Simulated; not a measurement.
# YbSnNi2, r2SCAN +U with spin-orbit coupling: a self-consistent calculation at fixed positions

Program: an electronic-structure code (development build), plane waves with its own PAW datasets. The cell is a crystal's, with a point defect. It was generated, and needn't be a real material.

## Input

Lengths are in Å, energies in eV and positions fractional. Keys for the starting density, mixing and convergence are left out.

```yaml
crystal:
  lattice:
    - [0.039062, 3.118181, 3.120785]
    - [3.179592, -0.018073, 3.17792]
    - [3.150831, 3.146555, 0.010688]
  atoms:
    - { symbol: Yb, position: [0.020792, 0.956139, 0.061462], spin: 1, spin_axis: [0.70758, 0.70662, 0.0024] }
    - { symbol: Sn, position: [0.449543, 0.586089, 0.482971] }
    - { symbol: Ni, position: [0.270643, 0.2326, 0.226813], spin: -2, spin_axis: [0.70758, 0.70662, 0.0024] }
    - { symbol: Ni, position: [0.752456, 0.850851, 0.713494], spin: 2, spin_axis: [0.70758, 0.70662, 0.0024] }
kpoints:
  mp_grid: { grid: [5, 5, 5], shift: [0.0, 0.5, 0.5] }
magnetization:
  noncollinear: true
  spin_orbit: true
scf:
  occupations: { method: fermi_dirac }
hamiltonian:
  pseudopotentials: { kind: paw_fr }
  xc: r2scan
  hubbard:
    sites:
      - { species: Ni, l: d, u_eff: 5.52 }
      - { species: Yb, l: f, u_eff: 6.33 }
    projectors: all-electron-ortho-atomic
basis:
  ecutwfc: 500
```

## Result

- Free energy: -31492.7450 eV per cell, -7873.1863 eV per atom (its zero depends on the PAW datasets)
- Energy extrapolated to zero smearing: -31492.7255 eV per cell
- Valence electrons: 74
- k-points at the start of the run: 125
- Spin: spinor wavefunctions
- Total spin moment of the cell: about (-1.3, -1.3, 0.0) μB

Electrons near each atom are the smooth valence density's integral over a sphere (radii in Å: Yb 1.40, Sn 1.40, Ni 1.38). The spheres may overlap, only waves up to 11 Å⁻¹ are summed, and the values aren't ionic charges. The spin moments are the program's own, under a smooth weight round each atom that overlaps its neighbours', so an atom can show some of a neighbour's spin and they needn't add up to the total.

| Atom | Electrons | Spin moment (x, y, z), μB |
|---|---|---|
| Yb 1 | 22.32 | -0.62, -0.62, 0.00 |
| Sn 2 | 12.63 | 0.00, 0.00, 0.00 |
| Ni 3 | 17.79 | -0.64, -0.64, 0.00 |
| Ni 4 | 18.03 | -0.05, -0.05, 0.00 |

Eigenvalues of the Hubbard occupation matrices (spin and orbital together):

- Yb 1 4f: 0.01 1.00 1.00 1.00 1.00 1.00 1.00 1.00 1.00 1.00 1.00 1.00 1.00 1.00
- Ni 3 3d: 0.09 0.94 0.95 0.96 0.96 0.96 0.97 0.97 0.97 0.99
- Ni 4 3d: 0.88 0.89 0.91 0.92 0.92 0.92 0.93 0.93 0.93 0.94

Long-wave Fourier components of the smooth valence density, as its integral over the cell times exp(-iG·r), in electrons:

| h k l | d, Å | Re | Im |
|---|---|---|---|
| 0 1 0 | 3.670 | 19.8 | 7.24 |
| 1 1 1 | 3.642 | 0.16 | -2.20 |
| 0 0 1 | 3.626 | 6.01 | -7.92 |
| 1 0 0 | 3.582 | 7.16 | -5.00 |
| 0 1 1 | 3.145 | -2.08 | -3.42 |
| 1 1 0 | 3.143 | -0.29 | 9.35 |
| 1 0 1 | 3.141 | -5.50 | -7.98 |
| 1 2 1 | 2.248 | 34.7 | -10.6 |
| 0 1 -1 | 2.239 | 34.1 | -4.79 |
| 1 1 2 | 2.226 | 38.7 | -6.72 |
| 1 -1 0 | 2.219 | 36.2 | 3.29 |
| 2 1 1 | 2.206 | 39.4 | -8.36 |
| 1 0 -1 | 2.200 | 40.1 | -1.41 |
| 1 2 0 | 1.914 | -3.99 | 15.1 |

This state isn't known to be the ground state.
